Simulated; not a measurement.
# IrLiGa2Sr2RuO4, a composed functional +U: a self-consistent calculation at fixed positions

Program: an electronic-structure code (development build), plane waves with its own PAW datasets. The cell is a stack of two films. It was generated, and needn't be a real material.

## Input

Lengths are in Å, energies in eV and positions fractional. Keys for the starting density, mixing and convergence are left out.

```yaml
crystal:
  lattice:
    - [4.171098, -0.00546, 0.00055]
    - [-0.00546, 4.195457, 0.02782]
    - [0.001327, 0.067126, 9.988347]
  atoms:
    - { symbol: Ir, position: [0.104828, 0.711074, 0.254062], spin: 1.0 }
    - { symbol: Li, position: [0.568513, 0.233114, 0.245742] }
    - { symbol: Ga, position: [0.092918, 0.226882, 0.086148] }
    - { symbol: Ga, position: [0.561762, 0.719954, 0.076008] }
    - { symbol: Sr, position: [0.720709, 0.023788, 0.488168] }
    - { symbol: Sr, position: [0.217724, 0.508138, 0.723742] }
    - { symbol: Ru, position: [0.716973, 0.031083, 0.901117], spin: 2.0 }
    - { symbol: O, position: [0.229828, 0.01568, 0.912132] }
    - { symbol: O, position: [0.744178, 0.521565, 0.893649] }
    - { symbol: O, position: [0.719113, 0.015906, 0.707115] }
    - { symbol: O, position: [0.220506, 0.533921, 0.498411] }
kpoints:
  mp_grid: { grid: [4, 4, 2], shift: [0.5, 0.5, 0.5] }
magnetization:
  spin_polarized: true
scf:
  occupations: { method: fermi_dirac, width: 0.0237 }
hamiltonian:
  pseudopotentials: { kind: paw }
  xc: { exchange: { pbe: 0.84, slater: 0.16 }, correlation: lda }
  hubbard: { projectors: atomic, sites: [{ species: Ir, l: d, u_eff: 1.41 }] }
basis:
  ecutwfc: 420
```

## Result

- Free energy: -35091.8562 eV per cell, -3190.1687 eV per atom (its zero depends on the PAW datasets)
- Energy extrapolated to zero smearing: -35091.8518 eV per cell
- Valence electrons: 106
- k-points at the start of the run: 16
- Spin: collinear
- Total spin moment of the cell: about 0.1 μB

Electrons near each atom are the smooth valence density's integral over a sphere (radii in Å: Ir 1.40, Li 1.40, Ga 1.40, Sr 1.40, Ru 1.40, O 0.95). The spheres may overlap, only waves up to 11 Å⁻¹ are summed, and the values aren't ionic charges. The spin moments are the program's own, from other spheres that don't overlap.

| Atom | Electrons | Spin moment, μB |
|---|---|---|
| Ir 1 | 15.87 | 0.00 |
| Li 2 | 2.85 | 0.00 |
| Ga 3 | 12.17 | 0.00 |
| Ga 4 | 12.31 | 0.00 |
| Sr 5 | 8.14 | 0.00 |
| Sr 6 | 8.11 | 0.00 |
| Ru 7 | 15.59 | 0.03 |
| O 8 | 5.70 | 0.00 |
| O 9 | 5.68 | 0.00 |
| O 10 | 5.70 | 0.00 |
| O 11 | 5.54 | 0.00 |

Eigenvalues of the Hubbard occupation matrices (spin up; spin down):

- Ir 1 5d: 0.84 0.88 0.89 0.90 0.93; 0.84 0.88 0.89 0.90 0.93

Long-wave Fourier components of the smooth valence density, as its integral over the cell times exp(-iG·r), in electrons:

| h k l | d, Å | Re | Im |
|---|---|---|---|
| 0 0 1 | 9.988 | 25.3 | -1.65 |
| 0 0 2 | 4.994 | 4.26 | 0.10 |
| 0 1 0 | 4.195 | 8.53 | 8.15 |
| 1 0 0 | 4.171 | 5.33 | 3.03 |
| 0 1 1 | 3.886 | 18.6 | 5.64 |
| 0 1 -1 | 3.849 | -2.48 | -9.42 |
| 1 0 1 | 3.849 | -16.2 | -2.10 |
| 1 0 -1 | 3.849 | 10.8 | 15.3 |
| 0 0 3 | 3.329 | -8.07 | 3.81 |
| 0 1 2 | 3.233 | 7.70 | 1.26 |
| 1 0 2 | 3.202 | -19.6 | 7.62 |
| 1 0 -2 | 3.201 | 2.22 | 9.40 |
| 0 1 -2 | 3.191 | 6.92 | -16.6 |
| 1 -1 0 | 2.962 | -5.40 | 24.0 |

This state isn't known to be the ground state.
